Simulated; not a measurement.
# O8Cl2Cs2, r2SCAN: a self-consistent calculation at fixed positions

Program: an electronic-structure code (development build), plane waves with its own PAW datasets. The cell is a known structure type with other elements put in, then strained and with its atoms displaced. It was generated, and needn't be a real material.

## Input

Lengths are in Å, energies in eV and positions fractional. Keys for the starting density, mixing and convergence are left out.

```yaml
crystal:
  lattice:
    - [0.007644, 5.637641, 0.108054]
    - [5.655538, 0.007644, -0.070745]
    - [2.92275, 2.683408, -7.284762]
  atoms:
    - { symbol: O, position: [0.671495, 0.440377, 0.120714] }
    - { symbol: O, position: [0.184673, 0.43624, 0.625972] }
    - { symbol: O, position: [0.210951, 0.452243, 0.121904] }
    - { symbol: O, position: [0.189003, 0.929722, 0.616317] }
    - { symbol: O, position: [0.076499, 0.826468, 0.379798] }
    - { symbol: O, position: [0.557795, 0.803029, 0.862972] }
    - { symbol: O, position: [0.533744, 0.810091, 0.377371] }
    - { symbol: O, position: [0.551532, 0.344949, 0.868722] }
    - { symbol: Cl, position: [0.491636, 0.483999, 0.003921] }
    - { symbol: Cl, position: [0.256204, 0.758066, 0.491913] }
    - { symbol: Cs, position: [0.981564, 0.993072, 0.014829] }
    - { symbol: Cs, position: [0.744799, 0.242935, 0.499092] }
kpoints:
  mp_grid: { grid: [4, 4, 3], shift: [0.5, 0.5, 0.5] }
magnetization:
  spin_polarized: false
scf:
  occupations: { method: fermi_dirac, width: 0.0221 }
  lower_state_search: "off"
hamiltonian:
  pseudopotentials: { kind: paw }
  xc: r2scan
basis:
  ecutwfc: 500
```

## Result

- Free energy: -18071.9696 eV per cell, -1505.9975 eV per atom (its zero depends on the PAW datasets)
- Energy extrapolated to zero smearing: -18071.9696 eV per cell
- Valence electrons: 80
- k-points at the start of the run: 24
- Spin: not polarised

Electrons near each atom are the smooth valence density's integral over a sphere (radii in Å: O 0.95, Cl 1.28, Cs 1.40). The spheres may overlap, only waves up to 11 Å⁻¹ are summed, and the values aren't ionic charges.

| Atom | Electrons |
|---|---|
| O 1 | 5.72 |
| O 2 | 5.54 |
| O 3 | 5.73 |
| O 4 | 5.64 |
| O 5 | 5.78 |
| O 6 | 5.56 |
| O 7 | 5.78 |
| O 8 | 5.73 |
| Cl 9 | 8.48 |
| Cl 10 | 8.46 |
| Cs 11 | 6.69 |
| Cs 12 | 6.69 |

Long-wave Fourier components of the smooth valence density, as its integral over the cell times exp(-iG·r), in electrons:

| h k l | d, Å | Re | Im |
|---|---|---|---|
| 0 0 1 | 7.298 | -0.71 | -0.40 |
| 1 0 0 | 5.325 | -7.40 | -7.00 |
| 0 1 1 | 5.317 | -7.55 | -6.67 |
| 0 1 0 | 5.228 | -5.73 | 6.12 |
| 1 0 1 | 5.190 | -6.61 | 6.07 |
| 1 1 1 | 3.998 | 0.63 | 0.41 |
| 1 -1 0 | 3.984 | 1.19 | 0.38 |
| 1 0 -1 | 3.754 | -11.4 | 12.9 |
| 0 1 2 | 3.734 | -11.9 | 11.2 |
| 0 0 2 | 3.649 | 16.2 | -0.52 |
| 0 1 -1 | 3.643 | -13.9 | -10.6 |
| 1 0 2 | 3.615 | -9.76 | -13.0 |
| 1 -1 -1 | 3.565 | 18.2 | -0.10 |
| 1 1 0 | 3.520 | 18.3 | 0.17 |

This state isn't known to be the ground state.
